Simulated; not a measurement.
# Sn4Nb10Si2, a composed functional: a self-consistent calculation at fixed positions

Program: an electronic-structure code (development build), plane waves with its own PAW datasets. The cell is disordered. It was generated, and needn't be a real material.

## Input

Lengths are in Å, energies in eV and positions fractional. Keys for the starting density, mixing and convergence are left out.

```yaml
crystal:
  lattice:
    - [6.134226, 0.128475, -0.231105]
    - [0.621893, 7.296694, 1.007911]
    - [-1.640506, -0.892328, 6.538694]
  atoms:
    - { symbol: Sn, position: [0.603494, 0.777495, 0.375657] }
    - { symbol: Sn, position: [0.547551, 0.318137, 0.232693] }
    - { symbol: Sn, position: [0.217093, 0.411092, 0.361798] }
    - { symbol: Sn, position: [0.984856, 0.626988, 0.532081] }
    - { symbol: Nb, position: [0.935226, 0.948238, 0.324923] }
    - { symbol: Nb, position: [0.325034, 0.520384, 0.853337] }
    - { symbol: Nb, position: [0.194418, 0.708426, 0.156226] }
    - { symbol: Nb, position: [0.896922, 0.295159, 0.052363] }
    - { symbol: Nb, position: [0.942417, 0.274781, 0.516941] }
    - { symbol: Nb, position: [0.604656, 0.495739, 0.599574] }
    - { symbol: Nb, position: [0.953352, 0.011709, 0.790664] }
    - { symbol: Nb, position: [0.484516, 0.152548, 0.610322] }
    - { symbol: Nb, position: [0.33574, 0.81723, 0.613312] }
    - { symbol: Nb, position: [0.475692, 0.921111, 0.014881] }
    - { symbol: Si, position: [0.25893, 0.220755, 0.955186] }
    - { symbol: Si, position: [0.799129, 0.728369, 0.807618] }
kpoints:
  mp_grid: { grid: [3, 3, 3], shift: [0.0, 0.0, 0.0] }
magnetization:
  spin_polarized: false
scf:
  occupations: { method: tetrahedron }
  lower_state_search: "off"
hamiltonian:
  pseudopotentials: { kind: paw }
  xc: { exchange: { b88: 0.86, slater: 0.14 }, correlation: lda }
basis:
  ecutwfc: 420
```

## Result

- Free energy: -71445.1283 eV per cell, -4465.3205 eV per atom (its zero depends on the PAW datasets)
- Valence electrons: 194
- k-points at the start of the run: 14
- Spin: not polarised

Electrons near each atom are the smooth valence density's integral over a sphere (radii in Å: Sn 1.40, Nb 1.40, Si 1.40). The spheres may overlap, only waves up to 11 Å⁻¹ are summed, and the values aren't ionic charges.

| Atom | Electrons |
|---|---|
| Sn 1 | 13.08 |
| Sn 2 | 12.90 |
| Sn 3 | 13.21 |
| Sn 4 | 13.16 |
| Nb 5 | 11.58 |
| Nb 6 | 11.61 |
| Nb 7 | 11.62 |
| Nb 8 | 11.41 |
| Nb 9 | 11.81 |
| Nb 10 | 12.02 |
| Nb 11 | 11.57 |
| Nb 12 | 11.42 |
| Nb 13 | 11.80 |
| Nb 14 | 11.53 |
| Si 15 | 4.05 |
| Si 16 | 3.77 |

Long-wave Fourier components of the smooth valence density, as its integral over the cell times exp(-iG·r), in electrons:

| h k l | d, Å | Re | Im |
|---|---|---|---|
| 0 1 0 | 7.355 | -9.36 | 2.56 |
| 0 0 1 | 6.528 | -28.0 | -5.87 |
| 1 0 0 | 5.866 | -3.56 | -7.35 |
| 1 0 -1 | 5.135 | -5.38 | -6.43 |
| 0 1 1 | 4.906 | 9.62 | -0.27 |
| 0 1 -1 | 4.859 | 12.9 | -9.31 |
| 1 1 0 | 4.823 | 14.1 | 7.02 |
| 1 -1 0 | 4.381 | -8.26 | 15.3 |
| 1 1 -1 | 4.375 | 0.55 | -4.47 |
| 1 -1 -1 | 4.063 | -13.1 | 6.74 |
| 1 0 1 | 3.860 | -1.15 | -9.39 |
| 0 2 0 | 3.678 | -9.53 | 18.8 |
| 1 1 1 | 3.521 | 18.9 | 3.56 |
| 1 -1 1 | 3.323 | -2.66 | 8.26 |

This state isn't known to be the ground state.
